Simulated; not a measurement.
# La2Cu2O2P2, PBEsol: a self-consistent calculation at fixed positions

Program: an electronic-structure code (development build), plane waves with its own PAW datasets. The cell is a known structure type with other elements put in, at an estimated volume. It was generated, and needn't be a real material.

## Input

Lengths are in Å, energies in eV and positions fractional. Keys for the starting density, mixing and convergence are left out.

```yaml
crystal:
  lattice:
    - [4.11041832, 0.0, 0.0]
    - [0.0, 4.11041832, 0.0]
    - [0.0, 0.0, 8.2287614]
  atoms:
    - { symbol: La, position: [0.25, 0.25, 0.1531] }
    - { symbol: La, position: [0.75, 0.75, 0.8469] }
    - { symbol: Cu, position: [0.75, 0.25, 0.5], spin: 1, spin_axis: [0.45118, -0.28221, 0.84664] }
    - { symbol: Cu, position: [0.25, 0.75, 0.5], spin: 1, spin_axis: [0.06493, 0.92111, 0.38384] }
    - { symbol: O, position: [0.75, 0.25, 0.0] }
    - { symbol: O, position: [0.25, 0.75, 0.0] }
    - { symbol: P, position: [0.25, 0.25, 0.626] }
    - { symbol: P, position: [0.75, 0.75, 0.374] }
kpoints:
  mp_grid: { grid: [5, 5, 3], shift: [0.0, 0.0, 0.0] }
magnetization:
  noncollinear: true
  spin_orbit: false
scf:
  occupations: { method: fermi_dirac }
hamiltonian:
  pseudopotentials: { kind: paw }
  xc: pbesol
basis:
  ecutwfc: 420
```

## Result

- Free energy: -28111.0845 eV per cell, -3513.8856 eV per atom (its zero depends on the PAW datasets)
- Energy extrapolated to zero smearing: -28111.0262 eV per cell
- Valence electrons: 82
- k-points at the start of the run: 12
- Spin: spinor wavefunctions, with every site's spin moment under 0.01 μB

Electrons near each atom are the smooth valence density's integral over a sphere (radii in Å: La 1.40, Cu 1.40, O 0.95, P 1.39). The spheres may overlap, only waves up to 11 Å⁻¹ are summed, and the values aren't ionic charges.

| Atom | Electrons |
|---|---|
| La 1 | 8.24 |
| La 2 | 8.24 |
| Cu 3 | 18.88 |
| Cu 4 | 18.88 |
| O 5 | 5.67 |
| O 6 | 5.67 |
| P 7 | 4.61 |
| P 8 | 4.61 |

Long-wave Fourier components of the smooth valence density, as its integral over the cell times exp(-iG·r), in electrons:

| h k l | d, Å | Re | Im |
|---|---|---|---|
| 0 0 1 | 8.229 | -20.2 | 0.00 |
| 0 0 2 | 4.114 | 38.7 | 0.00 |
| 0 1 1 | 3.677 | -5.20 | 0.00 |
| 0 1 -1 | 3.677 | 5.20 | 0.00 |
| 1 0 1 | 3.677 | -5.20 | 0.00 |
| 1 0 -1 | 3.677 | 5.20 | 0.00 |
| 0 1 2 | 2.908 | -10.5 | 0.00 |
| 0 1 -2 | 2.908 | 10.5 | 0.00 |
| 1 0 2 | 2.908 | -10.5 | 0.00 |
| 1 0 -2 | 2.908 | 10.5 | 0.00 |
| 1 1 0 | 2.906 | 26.6 | 0.00 |
| 1 -1 0 | 2.906 | -26.6 | 0.00 |
| 0 0 3 | 2.743 | -23.8 | 0.00 |
| 1 1 1 | 2.741 | -21.2 | 0.00 |

This state isn't known to be the ground state.
